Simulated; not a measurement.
# ZrO2, r2SCAN: a self-consistent calculation at fixed positions

Program: an electronic-structure code (development build), plane waves with its own PAW datasets. The cell matches entry 9009051 of the Crystallography Open Database, at 1.017 times its volume per atom.

## Input

Lengths are in Å, energies in eV and positions fractional. Keys for the starting density, mixing and convergence are left out.

```yaml
crystal:
  lattice:
    - [0.0, 2.54954711, 2.54954711]
    - [2.54954711, 0.0, 2.54954711]
    - [2.54954711, 2.54954711, 0.0]
  atoms:
    - { symbol: Zr, position: [0.0, 0.0, 0.0] }
    - { symbol: O, position: [0.25, 0.25, 0.25] }
    - { symbol: O, position: [0.75, 0.75, 0.75] }
kpoints:
  mp_grid: { grid: [6, 6, 6], shift: [0.0, 0.0, 0.0] }
magnetization:
  spin_polarized: false
scf:
  occupations: { method: fermi_dirac }
  lower_state_search: "off"
hamiltonian:
  pseudopotentials: { kind: paw }
  xc: r2scan
basis:
  ecutwfc: 500
```

## Result

- Free energy: -5338.0585 eV per cell, -1779.3528 eV per atom (its zero depends on the PAW datasets)
- Energy extrapolated to zero smearing: -5338.0585 eV per cell
- Valence electrons: 24
- k-points at the start of the run: 16
- Spin: not polarised

Electrons near each atom are the smooth valence density's integral over a sphere (radii in Å: Zr 1.40, O 0.95). The spheres may overlap, only waves up to 11 Å⁻¹ are summed, and the values aren't ionic charges.

| Atom | Electrons |
|---|---|
| Zr 1 | 10.10 |
| O 2 | 5.84 |
| O 3 | 5.84 |

Long-wave Fourier components of the smooth valence density, as its integral over the cell times exp(-iG·r), in electrons:

| h k l | d, Å | Re | Im |
|---|---|---|---|
| 0 1 0 | 2.944 | 5.71 | 0.00 |
| 1 0 0 | 2.944 | 5.71 | 0.00 |
| 1 1 1 | 2.944 | 5.71 | 0.00 |
| 0 0 1 | 2.944 | 5.71 | 0.00 |
| 0 1 1 | 2.550 | -3.39 | 0.00 |
| 1 0 1 | 2.550 | -3.39 | 0.00 |
| 1 1 0 | 2.550 | -3.39 | 0.00 |
| 1 -1 0 | 1.803 | 7.76 | 0.00 |
| 1 2 1 | 1.803 | 7.76 | 0.00 |
| 2 1 1 | 1.803 | 7.76 | 0.00 |
| 0 1 -1 | 1.803 | 7.76 | 0.00 |
| 1 0 -1 | 1.803 | 7.76 | 0.00 |
| 1 1 2 | 1.803 | 7.76 | 0.00 |
| 0 2 1 | 1.537 | 1.55 | 0.00 |

This state isn't known to be the ground state.
